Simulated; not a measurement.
# Ba4Se8Ge2, LDA: a self-consistent calculation at fixed positions

Program: an electronic-structure code (development build), plane waves with its own PAW datasets. The cell is a known structure type with other elements put in, then strained and with its atoms displaced. It was generated, and needn't be a real material.

## Input

Lengths are in Å, energies in eV and positions fractional. Keys for the starting density, mixing and convergence are left out.

```yaml
crystal:
  lattice:
    - [7.20223, -0.098382, -0.22742]
    - [-0.096631, 6.601836, -0.062631]
    - [-3.161894, -0.03727, 8.400332]
  atoms:
    - { symbol: Ba, position: [0.24029, 0.249099, 0.065205] }
    - { symbol: Ba, position: [0.754886, 0.753042, 0.941302] }
    - { symbol: Se, position: [0.622813, 0.247657, 0.417163] }
    - { symbol: Se, position: [0.379275, 0.752162, 0.583318] }
    - { symbol: Se, position: [0.993169, 0.49143, 0.24167] }
    - { symbol: Se, position: [0.994653, 0.994166, 0.752289] }
    - { symbol: Se, position: [0.997479, 0.502613, 0.759677] }
    - { symbol: Se, position: [0.005291, 0.001465, 0.248793] }
    - { symbol: Ge, position: [0.790039, 0.247883, 0.704699] }
    - { symbol: Ge, position: [0.203998, 0.740256, 0.292375] }
    - { symbol: Ba, position: [0.215146, 0.259005, 0.552895] }
    - { symbol: Ba, position: [0.778131, 0.761066, 0.448852] }
    - { symbol: Se, position: [0.602568, 0.259557, 0.890986] }
    - { symbol: Se, position: [0.413067, 0.741699, 0.113683] }
kpoints:
  mp_grid: { grid: [3, 3, 2], shift: [0.5, 0.0, 0.0] }
magnetization:
  spin_polarized: false
scf:
  occupations: { method: fermi_dirac, width: 0.0112 }
  lower_state_search: "off"
hamiltonian:
  pseudopotentials: { kind: paw }
  xc: lda
basis:
  ecutwfc: 420
```

## Result

- Free energy: -74633.2635 eV per cell, -5330.9474 eV per atom (its zero depends on the PAW datasets)
- Energy extrapolated to zero smearing: -74633.2635 eV per cell
- Valence electrons: 196
- k-points at the start of the run: 10
- Spin: not polarised

Electrons near each atom are the smooth valence density's integral over a sphere (radii in Å: Ba 1.40, Se 1.40, Ge 1.40). The spheres may overlap, only waves up to 11 Å⁻¹ are summed, and the values aren't ionic charges.

| Atom | Electrons |
|---|---|
| Ba 1 | 7.37 |
| Ba 2 | 7.36 |
| Se 3 | 15.03 |
| Se 4 | 15.02 |
| Se 5 | 15.34 |
| Se 6 | 15.29 |
| Se 7 | 15.32 |
| Se 8 | 15.27 |
| Ge 9 | 13.50 |
| Ge 10 | 13.46 |
| Ba 11 | 7.38 |
| Ba 12 | 7.39 |
| Se 13 | 14.99 |
| Se 14 | 14.98 |

Long-wave Fourier components of the smooth valence density, as its integral over the cell times exp(-iG·r), in electrons:

| h k l | d, Å | Re | Im |
|---|---|---|---|
| 0 0 1 | 8.295 | -8.59 | -0.58 |
| 1 0 0 | 6.658 | 23.7 | 2.41 |
| 0 1 0 | 6.599 | -1.54 | -0.15 |
| 1 0 -1 | 6.556 | 23.2 | 0.49 |
| 0 1 -1 | 5.215 | -27.4 | -0.48 |
| 0 1 1 | 5.114 | 22.1 | 0.55 |
| 1 -1 0 | 4.767 | -31.2 | 1.83 |
| 1 -1 -1 | 4.691 | 11.0 | -0.18 |
| 1 1 -1 | 4.612 | -10.7 | -2.16 |
| 1 1 0 | 4.610 | 33.0 | -0.27 |
| 1 0 1 | 4.431 | -24.4 | 0.94 |
| 1 0 -2 | 4.343 | -35.1 | -0.67 |
| 0 0 2 | 4.148 | -36.8 | -0.52 |
| 1 -1 1 | 3.736 | 9.49 | -1.04 |

This state isn't known to be the ground state.
